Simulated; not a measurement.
# Ba2BiSbO6, r2SCAN: a self-consistent calculation at fixed positions

Program: an electronic-structure code (development build), plane waves with its own PAW datasets. The cell is a known structure type with other elements put in, at an estimated volume, with no exact symmetry. It was generated, and needn't be a real material.

## Input

Lengths are in Å, energies in eV and positions fractional. Keys for the starting density, mixing and convergence are left out.

```yaml
crystal:
  lattice:
    - [0.0955621, 5.84488515, -0.09687658]
    - [2.94303662, -2.94299952, 4.32423171]
    - [3.37974424, 3.03934168, -4.54368092]
  atoms:
    - { symbol: Ba, position: [0.259759, 0.757075, 0.249112] }
    - { symbol: Ba, position: [0.766399, 0.225659, 0.728637] }
    - { symbol: Bi, position: [0.033023, 0.017362, 0.968387] }
    - { symbol: Sb, position: [0.511846, 0.528691, 0.512944] }
    - { symbol: O, position: [0.286729, 0.337267, 0.803139] }
    - { symbol: O, position: [0.729266, 0.667887, 0.216226] }
    - { symbol: O, position: [0.228595, 0.248428, 0.304361] }
    - { symbol: O, position: [0.3339, 0.769849, 0.686242] }
    - { symbol: O, position: [0.791725, 0.773126, 0.704624] }
    - { symbol: O, position: [0.688424, 0.2422, 0.273345] }
kpoints:
  mp_grid: { grid: [4, 4, 4], shift: [0.0, 0.0, 0.5] }
magnetization:
  spin_polarized: false
scf:
  occupations: { method: fermi_dirac }
  lower_state_search: "off"
hamiltonian:
  pseudopotentials: { kind: paw }
  xc: r2scan
basis:
  ecutwfc: 500
```

## Result

- Free energy: -34255.6401 eV per cell, -3425.5640 eV per atom (its zero depends on the PAW datasets)
- Energy extrapolated to zero smearing: -34255.6401 eV per cell
- Valence electrons: 86
- k-points at the start of the run: 32
- Spin: not polarised

Electrons near each atom are the smooth valence density's integral over a sphere (radii in Å: Ba 1.40, Bi 1.40, Sb 1.40, O 0.95). The spheres may overlap, only waves up to 11 Å⁻¹ are summed, and the values aren't ionic charges.

| Atom | Electrons |
|---|---|
| Ba 1 | 7.35 |
| Ba 2 | 7.36 |
| Bi 3 | 12.69 |
| Sb 4 | 13.89 |
| O 5 | 5.70 |
| O 6 | 5.68 |
| O 7 | 5.65 |
| O 8 | 5.87 |
| O 9 | 5.73 |
| O 10 | 5.68 |

Long-wave Fourier components of the smooth valence density, as the integral over the cell of the density times exp(-iG·r), in electrons:

| h k l | d, Å | Re | Im |
|---|---|---|---|
| 0 0 1 | 5.303 | -4.87 | 2.49 |
| 0 1 0 | 4.949 | -2.85 | 0.88 |
| 1 -1 1 | 4.928 | -5.21 | 0.82 |
| 1 0 0 | 4.791 | -5.01 | -1.07 |
| 0 1 -1 | 4.375 | 19.0 | -6.57 |
| 1 0 1 | 4.351 | 19.5 | -1.13 |
| 1 -1 0 | 4.223 | 20.9 | 1.63 |
| 1 -1 2 | 3.204 | 16.3 | 5.87 |
| 0 1 1 | 3.154 | 12.3 | -1.11 |
| 1 0 -1 | 3.080 | 15.3 | -3.18 |
| 1 -2 1 | 2.999 | 15.1 | 2.31 |
| 1 1 0 | 2.978 | 14.7 | -4.01 |
| 2 -1 1 | 2.920 | 14.7 | -2.89 |
| 1 0 2 | 2.740 | 8.13 | 1.73 |

This state isn't known to be the ground state.
